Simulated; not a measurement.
# Ni12Cr12As11P, r2SCAN: a self-consistent calculation at fixed positions

Program: an electronic-structure code (development build), plane waves with its own PAW datasets. The cell is a crystal's, with a point defect. It was generated, and needn't be a real material. It carries a charge of -1 e.

## Input

Lengths are in Å, energies in eV and positions fractional. Keys for the starting density, mixing and convergence are left out.

```yaml
crystal:
  lattice:
    - [3.075572, 5.229405, -3.616258]
    - [-3.061769, 5.278827, 3.699258]
    - [6.165325, 0.06536, 7.338882]
  atoms:
    - { symbol: Ni, position: [0.123758, 0.871009, 0.125198] }
    - { symbol: Ni, position: [0.628902, 0.372578, 0.628711] }
    - { symbol: Ni, position: [0.380811, 0.632374, 0.878826] }
    - { symbol: Ni, position: [0.876455, 0.126119, 0.373749] }
    - { symbol: Ni, position: [0.31824, 0.430951, 0.438166] }
    - { symbol: Ni, position: [0.058697, 0.683586, 0.687386] }
    - { symbol: Ni, position: [0.815836, 0.926877, 0.940205] }
    - { symbol: Ni, position: [0.557406, 0.191252, 0.188942] }
    - { symbol: Ni, position: [0.319323, 0.940054, 0.688263] }
    - { symbol: Ni, position: [0.061061, 0.187316, 0.941487] }
    - { symbol: Ni, position: [0.810688, 0.438479, 0.18701] }
    - { symbol: Ni, position: [0.556676, 0.690721, 0.436504] }
    - { symbol: Cr, position: [0.165357, 0.829785, 0.416781] }
    - { symbol: Cr, position: [0.662115, 0.334998, 0.910464] }
    - { symbol: Cr, position: [0.411308, 0.587428, 0.168677] }
    - { symbol: Cr, position: [0.90527, 0.08634, 0.667168] }
    - { symbol: Cr, position: [0.190271, 0.227877, 0.231278] }
    - { symbol: Cr, position: [0.695536, 0.727896, 0.739219] }
    - { symbol: Cr, position: [0.443524, 0.982773, 0.983336] }
    - { symbol: Cr, position: [0.950212, 0.477383, 0.481091] }
    - { symbol: Cr, position: [0.257694, 0.307815, 0.736135] }
    - { symbol: Cr, position: [0.012292, 0.549443, 0.982237] }
    - { symbol: Cr, position: [0.760673, 0.808528, 0.234613] }
    - { symbol: Cr, position: [0.522536, 0.059597, 0.484535] }
    - { symbol: As, position: [0.369653, 0.626186, 0.6195] }
    - { symbol: As, position: [0.117767, 0.878231, 0.874454] }
    - { symbol: As, position: [0.875033, 0.122065, 0.1269] }
    - { symbol: As, position: [0.621081, 0.367504, 0.373719] }
    - { symbol: P, position: [0.079538, 0.583115, 0.247049] }
    - { symbol: As, position: [0.593034, 0.085333, 0.747446] }
    - { symbol: As, position: [0.333002, 0.33297, 0.001965] }
    - { symbol: As, position: [0.829164, 0.825505, 0.499042] }
    - { symbol: As, position: [0.165493, 0.166437, 0.493833] }
    - { symbol: As, position: [0.656548, 0.667691, 0.998343] }
    - { symbol: As, position: [0.41596, 0.91558, 0.25247] }
    - { symbol: As, position: [0.913285, 0.415985, 0.748071] }
kpoints:
  mp_grid: { grid: [3, 3, 2], shift: [0.0, 0.5, 0.5] }
magnetization:
  spin_polarized: false
scf:
  occupations: { method: fermi_dirac }
  lower_state_search: "off"
hamiltonian:
  pseudopotentials: { kind: paw }
  xc: r2scan
total_charge: -1
basis:
  ecutwfc: 500
```

## Result

- Free energy: -164987.3617 eV per cell, -4582.9823 eV per atom (its zero depends on the PAW datasets)
- Energy extrapolated to zero smearing: -164986.6677 eV per cell
- Valence electrons: 555
- k-points at the start of the run: 9
- Spin: not polarised

Electrons near each atom are the smooth valence density's integral over a sphere (radii in Å: Ni 1.38, Cr 1.40, As 1.40, P 1.39). The spheres may overlap, only waves up to 11 Å⁻¹ are summed, and the values aren't ionic charges.

| Atom | Electrons |
|---|---|
| Ni 1 | 18.10 |
| Ni 2 | 18.17 |
| Ni 3 | 18.11 |
| Ni 4 | 18.12 |
| Ni 5 | 18.14 |
| Ni 6 | 18.11 |
| Ni 7 | 18.17 |
| Ni 8 | 18.16 |
| Ni 9 | 18.04 |
| Ni 10 | 18.15 |
| Ni 11 | 18.10 |
| Ni 12 | 18.17 |
| Cr 13 | 13.37 |
| Cr 14 | 13.39 |
| Cr 15 | 13.37 |
| Cr 16 | 13.42 |
| Cr 17 | 13.39 |
| Cr 18 | 13.40 |
| Cr 19 | 13.34 |
| Cr 20 | 13.35 |
| Cr 21 | 13.33 |
| Cr 22 | 13.35 |
| Cr 23 | 13.37 |
| Cr 24 | 13.42 |
| As 25 | 14.60 |
| As 26 | 14.60 |
| As 27 | 14.61 |
| As 28 | 14.66 |
| P 29 | 4.93 |
| As 30 | 14.70 |
| As 31 | 14.63 |
| As 32 | 14.61 |
| As 33 | 14.64 |
| As 34 | 14.74 |
| As 35 | 14.67 |
| As 36 | 14.72 |

Long-wave Fourier components of the smooth valence density, as the integral over the cell of the density times exp(-iG·r), in electrons:

| h k l | d, Å | Re | Im |
|---|---|---|---|
| 0 0 1 | 9.440 | 0.38 | 8.21 |
| 0 1 0 | 7.036 | 7.99 | -5.27 |
| 1 0 0 | 6.979 | -9.18 | 6.79 |
| 0 1 1 | 6.055 | -4.91 | -7.08 |
| 1 0 -1 | 5.966 | 0.53 | -8.82 |
| 1 0 1 | 5.314 | 28.8 | 11.1 |
| 0 1 -1 | 5.303 | 32.3 | 9.47 |
| 1 1 0 | 5.254 | 30.2 | -8.76 |
| 0 0 2 | 4.720 | 8.45 | 2.03 |
| 1 -1 0 | 4.702 | 8.16 | 1.96 |
| 1 1 1 | 4.614 | -7.36 | -8.63 |
| 1 1 -1 | 4.567 | 7.63 | 2.83 |
| 1 -1 -1 | 4.534 | 3.78 | 10.2 |
| 0 1 2 | 4.196 | -9.30 | 7.32 |

This state isn't known to be the ground state. Spin polarisation was switched off, and a magnetic state may lie much lower.
